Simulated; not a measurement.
# CoSn7O16, PBE +U: a self-consistent calculation at fixed positions

Program: an electronic-structure code (development build), plane waves with its own PAW datasets. The cell is a crystal's, with a point defect. It was generated, and needn't be a real material.

## Input

Lengths are in Å, energies in eV and positions fractional. Keys for the starting density, mixing and convergence are left out.

```yaml
crystal:
  lattice:
    - [4.76687799, 4.76687799, 0.0]
    - [-4.76687799, 4.76687799, 0.0]
    - [0.0, 0.0, 6.29227894]
  atoms:
    - { symbol: Co, position: [0.0, 0.0, 0.0], spin: 4.0 }
    - { symbol: Sn, position: [0.0, 0.0, 0.5] }
    - { symbol: Sn, position: [0.5, 0.5, 0.0] }
    - { symbol: Sn, position: [0.5, 0.5, 0.5] }
    - { symbol: Sn, position: [0.5, 0.0, 0.25] }
    - { symbol: Sn, position: [0.5, 0.0, 0.75] }
    - { symbol: Sn, position: [0.0, 0.5, 0.25] }
    - { symbol: Sn, position: [0.0, 0.5, 0.75] }
    - { symbol: O, position: [0.315507238, 0.0, 0.0] }
    - { symbol: O, position: [0.304, 0.0, 0.5] }
    - { symbol: O, position: [0.804, 0.5, 0.0] }
    - { symbol: O, position: [0.804, 0.5, 0.5] }
    - { symbol: O, position: [0.684492762, 0.0, 0.0] }
    - { symbol: O, position: [0.696, 0.0, 0.5] }
    - { symbol: O, position: [0.196, 0.5, 0.0] }
    - { symbol: O, position: [0.196, 0.5, 0.5] }
    - { symbol: O, position: [0.5, 0.696, 0.25] }
    - { symbol: O, position: [0.5, 0.696, 0.75] }
    - { symbol: O, position: [0.0, 0.203401143, 0.259440234] }
    - { symbol: O, position: [0.0, 0.203401143, 0.740559766] }
    - { symbol: O, position: [0.5, 0.304, 0.25] }
    - { symbol: O, position: [0.5, 0.304, 0.75] }
    - { symbol: O, position: [0.0, 0.796598857, 0.259440234] }
    - { symbol: O, position: [0.0, 0.796598857, 0.740559766] }
kpoints:
  mp_grid: { grid: [3, 3, 3], shift: [0.5, 0.5, 0.5] }
magnetization:
  spin_polarized: true
scf:
  occupations: { method: fermi_dirac }
hamiltonian:
  pseudopotentials: { kind: paw }
  xc: pbe
  hubbard:
    projectors: all-electron-ortho-atomic
    sites: [{ species: Co, l: d, u_eff: 2.48 }]
basis:
  ecutwfc: 420
total_charge: -1
```

## Result

- Free energy: -56358.1562 eV per cell, -2348.2565 eV per atom (its zero depends on the PAW datasets)
- Energy extrapolated to zero smearing: -56358.1513 eV per cell
- Valence electrons: 212
- k-points at the start of the run: 8
- Spin: collinear

Electrons near each atom are the smooth valence density's integral over a sphere (radii in Å: Co 1.39, Sn 1.40, O 0.95). The spheres may overlap, only waves up to 11 Å⁻¹ are summed, and the values aren't ionic charges. The spin moments are the program's own, from other spheres that don't overlap.

| Atom | Electrons | Spin moment, μB |
|---|---|---|
| Co 1 | 16.17 | 2.95 |
| Sn 2 | 12.83 | 0.00 |
| Sn 3 | 12.80 | 0.00 |
| Sn 4 | 12.80 | 0.00 |
| Sn 5 | 12.91 | 0.00 |
| Sn 6 | 12.91 | 0.00 |
| Sn 7 | 12.91 | 0.00 |
| Sn 8 | 12.91 | 0.00 |
| O 9 | 5.77 | 0.14 |
| O 10 | 5.80 | 0.00 |
| O 11 | 5.80 | 0.00 |
| O 12 | 5.81 | 0.02 |
| O 13 | 5.77 | 0.14 |
| O 14 | 5.80 | 0.00 |
| O 15 | 5.80 | 0.00 |
| O 16 | 5.81 | 0.02 |
| O 17 | 5.80 | 0.00 |
| O 18 | 5.80 | 0.00 |
| O 19 | 5.75 | 0.12 |
| O 20 | 5.75 | 0.12 |
| O 21 | 5.80 | 0.00 |
| O 22 | 5.80 | 0.00 |
| O 23 | 5.75 | 0.12 |
| O 24 | 5.75 | 0.12 |

Eigenvalues of the Hubbard occupation matrices (spin up; spin down):

- Co 1 3d: 0.99 0.99 1.00 1.00 1.00; 0.16 0.19 0.27 0.39 0.99

Long-wave Fourier components of the smooth valence density, as its integral over the cell times exp(-iG·r), in electrons:

| h k l | d, Å | Re | Im |
|---|---|---|---|
| 0 1 0 | 6.741 | 2.56 | 0.00 |
| 1 0 0 | 6.741 | 2.89 | 0.00 |
| 0 0 1 | 6.292 | 2.27 | 0.00 |
| 1 1 0 | 4.767 | 2.17 | 0.00 |
| 1 -1 0 | 4.767 | 2.17 | 0.00 |
| 0 1 1 | 4.600 | 3.57 | 0.00 |
| 0 1 -1 | 4.600 | 3.57 | 0.00 |
| 1 0 1 | 4.600 | 1.89 | 0.00 |
| 1 0 -1 | 4.600 | 1.89 | 0.00 |
| 1 1 1 | 3.800 | 3.05 | 0.00 |
| 1 1 -1 | 3.800 | 3.05 | 0.00 |
| 1 -1 1 | 3.800 | 3.05 | 0.00 |
| 1 -1 -1 | 3.800 | 3.05 | 0.00 |
| 0 2 0 | 3.371 | 81.4 | 0.00 |

This state isn't known to be the ground state.
